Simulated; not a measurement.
# As2F4, r2SCAN: a self-consistent calculation at fixed positions

Program: an electronic-structure code (development build), plane waves with its own PAW datasets. The cell is a known structure type with other elements put in, at an estimated volume. It was generated, and needn't be a real material.

## Input

Lengths are in Å, energies in eV and positions fractional. Keys for the starting density, mixing and convergence are left out.

```yaml
crystal:
  lattice:
    - [3.490591, 0.0, 0.0]
    - [1.745295, -6.863347, 0.0]
    - [0.0, 0.0, -3.458021]
  atoms:
    - { symbol: As, position: [0.106, 0.788, 0.75] }
    - { symbol: As, position: [0.894, 0.212, 0.25] }
    - { symbol: F, position: [0.75, 0.5, 0.75] }
    - { symbol: F, position: [0.25, 0.5, 0.25] }
    - { symbol: F, position: [0.441, 0.118, 0.75] }
    - { symbol: F, position: [0.559, 0.882, 0.25] }
kpoints:
  mp_grid: { grid: [5, 3, 5], shift: [0.5, 0.0, 0.5] }
magnetization:
  spin_polarized: false
scf:
  occupations: { method: fermi_dirac }
  lower_state_search: "off"
hamiltonian:
  pseudopotentials: { kind: paw }
  xc: r2scan
basis:
  ecutwfc: 500
```

## Result

- Free energy: -12960.3812 eV per cell, -2160.0635 eV per atom (its zero depends on the PAW datasets)
- Energy extrapolated to zero smearing: -12960.3252 eV per cell
- Valence electrons: 58
- k-points at the start of the run: 24
- Spin: not polarised

Electrons near each atom are the smooth valence density's integral over a sphere (radii in Å: As 1.40, F 0.96). The spheres may overlap, only waves up to 11 Å⁻¹ are summed, and the values aren't ionic charges.

| Atom | Electrons |
|---|---|
| As 1 | 13.12 |
| As 2 | 13.12 |
| F 3 | 6.58 |
| F 4 | 6.58 |
| F 5 | 6.62 |
| F 6 | 6.62 |

Long-wave Fourier components of the smooth valence density, as its integral over the cell times exp(-iG·r), in electrons:

| h k l | d, Å | Re | Im |
|---|---|---|---|
| 0 1 0 | 6.863 | 2.69 | 0.00 |
| 0 2 0 | 3.432 | -5.90 | 0.00 |
| 1 0 0 | 3.383 | 5.80 | 0.00 |
| 1 1 0 | 3.383 | 5.80 | 0.00 |
| 0 1 1 | 3.088 | -11.8 | 0.00 |
| 0 1 -1 | 3.088 | 11.8 | 0.00 |
| 1 2 0 | 2.775 | -12.3 | 0.00 |
| 1 -1 0 | 2.775 | -12.3 | 0.00 |
| 0 2 1 | 2.436 | 1.65 | 0.00 |
| 0 2 -1 | 2.436 | -1.65 | 0.00 |
| 1 0 1 | 2.418 | 4.45 | 0.00 |
| 1 0 -1 | 2.418 | -4.45 | 0.00 |
| 1 1 1 | 2.418 | -4.45 | 0.00 |
| 1 1 -1 | 2.418 | 4.45 | 0.00 |

This state isn't known to be the ground state.
